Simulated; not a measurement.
# Cd3Ba6, r2SCAN: a self-consistent calculation at fixed positions

Program: an electronic-structure code (development build), plane waves with its own PAW datasets. The cell is a slab in vacuum. It was generated, and needn't be a real material.

## Input

Lengths are in Å, energies in eV and positions fractional. Keys for the starting density, mixing and convergence are left out.

```yaml
crystal:
  lattice:
    - [4.158898, 0.0, 0.0]
    - [-0.03063, -4.171933, 0.0]
    - [0.0, 0.0, 33.341544]
  atoms:
    - { symbol: Cd, position: [0.474009, 0.44492, 0.191889] }
    - { symbol: Cd, position: [0.017055, 0.860236, 0.414995] }
    - { symbol: Cd, position: [0.525138, 0.404979, 0.632197] }
    - { symbol: Ba, position: [0.444707, 0.454163, 0.029459] }
    - { symbol: Ba, position: [0.943699, 0.908782, 0.251982] }
    - { symbol: Ba, position: [0.527714, 0.411557, 0.469927] }
    - { symbol: Ba, position: [0.996634, 0.920182, 0.130954] }
    - { symbol: Ba, position: [0.522778, 0.411762, 0.351325] }
    - { symbol: Ba, position: [0.00495, 0.880963, 0.58051] }
kpoints:
  mp_grid: { grid: [4, 4, 1], shift: [0.5, 0.5, 0.0] }
magnetization:
  spin_polarized: false
scf:
  occupations: { method: fermi_dirac }
  lower_state_search: "off"
hamiltonian:
  pseudopotentials: { kind: paw }
  xc: r2scan
basis:
  ecutwfc: 500
```

## Result

- Free energy: -60591.8751 eV per cell, -6732.4306 eV per atom (its zero depends on the PAW datasets)
- Energy extrapolated to zero smearing: -60591.7271 eV per cell
- Valence electrons: 120
- k-points at the start of the run: 8
- Spin: not polarised

Electrons near each atom are the smooth valence density's integral over a sphere (radii in Å: Cd 1.40, Ba 1.40). The spheres may overlap, only waves up to 11 Å⁻¹ are summed, and the values aren't ionic charges.

| Atom | Electrons |
|---|---|
| Cd 1 | 18.75 |
| Cd 2 | 18.77 |
| Cd 3 | 18.69 |
| Ba 4 | 7.32 |
| Ba 5 | 7.36 |
| Ba 6 | 7.36 |
| Ba 7 | 7.36 |
| Ba 8 | 7.36 |
| Ba 9 | 7.37 |

Long-wave Fourier components of the smooth valence density, as its integral over the cell times exp(-iG·r), in electrons:

| h k l | d, Å | Re | Im |
|---|---|---|---|
| 0 0 1 | 33.342 | -31.4 | -38.0 |
| 0 0 2 | 16.671 | 2.78 | -23.7 |
| 0 0 3 | 11.114 | 0.12 | 0.91 |
| 0 0 4 | 8.335 | -24.9 | 26.8 |
| 0 0 5 | 6.668 | 45.7 | -20.9 |
| 0 0 6 | 5.557 | -3.62 | 3.58 |
| 0 0 7 | 4.763 | -4.66 | -18.9 |
| 0 1 0 | 4.172 | -19.1 | -0.10 |
| 0 0 8 | 4.168 | 2.40 | -9.66 |
| 1 0 0 | 4.159 | -15.4 | -0.13 |
| 0 1 1 | 4.140 | 4.45 | -6.43 |
| 0 1 -1 | 4.140 | -11.1 | -3.56 |
| 1 0 1 | 4.127 | -9.08 | -9.10 |
| 1 0 -1 | 4.127 | -3.58 | 1.18 |

This state isn't known to be the ground state.
